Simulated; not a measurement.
# Pd2B2Lu, r2SCAN: a self-consistent calculation at fixed positions

Program: an electronic-structure code (development build), plane waves with its own PAW datasets. The cell is a known structure type with other elements put in, then strained and with its atoms displaced. It was generated, and needn't be a real material.

## Input

Lengths are in Å, energies in eV and positions fractional. Keys for the starting density, mixing and convergence are left out.

```yaml
crystal:
  lattice:
    - [-0.005887, 3.730981, 0.003082]
    - [3.728348, -0.005887, 0.012752]
    - [1.845872, 1.858835, -4.481189]
  atoms:
    - { symbol: Pd, position: [0.758953, 0.233945, 0.504049] }
    - { symbol: Pd, position: [0.265625, 0.712032, 0.500123] }
    - { symbol: B, position: [0.453816, 0.360543, 0.222177] }
    - { symbol: B, position: [0.567182, 0.620555, 0.761851] }
    - { symbol: Lu, position: [0.999344, 0.93906, 0.041184] }
kpoints:
  mp_grid: { grid: [5, 5, 4], shift: [0.0, 0.0, 0.5] }
magnetization:
  spin_polarized: false
scf:
  occupations: { method: fermi_dirac, width: 0.0195 }
  lower_state_search: "off"
hamiltonian:
  pseudopotentials: { kind: paw }
  xc: r2scan
basis:
  ecutwfc: 500
```

## Result

- Free energy: -29029.5079 eV per cell, -5805.9016 eV per atom (its zero depends on the PAW datasets)
- Energy extrapolated to zero smearing: -29029.5064 eV per cell
- Valence electrons: 67
- k-points at the start of the run: 50
- Spin: not polarised

Electrons near each atom are the smooth valence density's integral over a sphere (radii in Å: Pd 1.40, B 1.15, Lu 1.40). The spheres may overlap, only waves up to 11 Å⁻¹ are summed, and the values aren't ionic charges.

| Atom | Electrons |
|---|---|
| Pd 1 | 17.93 |
| Pd 2 | 17.96 |
| B 3 | 2.87 |
| B 4 | 2.93 |
| Lu 5 | 23.05 |

Long-wave Fourier components of the smooth valence density, as its integral over the cell times exp(-iG·r), in electrons:

| h k l | d, Å | Re | Im |
|---|---|---|---|
| 0 0 1 | 4.489 | -8.72 | -4.90 |
| 0 1 0 | 3.452 | 13.2 | 6.50 |
| 1 0 0 | 3.447 | 14.9 | 0.33 |
| 1 0 1 | 3.443 | 16.6 | -4.66 |
| 0 1 1 | 3.435 | 17.7 | 2.34 |
| 1 -1 0 | 2.641 | -3.51 | -1.01 |
| 1 1 1 | 2.633 | -2.95 | 0.46 |
| 0 1 -1 | 2.342 | 13.6 | 8.86 |
| 1 0 -1 | 2.336 | 14.9 | 3.68 |
| 1 0 2 | 2.333 | 13.9 | -7.06 |
| 0 1 2 | 2.326 | 13.3 | -2.06 |
| 1 -1 1 | 2.280 | 27.9 | -12.9 |
| 1 1 0 | 2.277 | 31.2 | 6.94 |
| 1 -1 -1 | 2.273 | 31.8 | -5.89 |

This state isn't known to be the ground state.
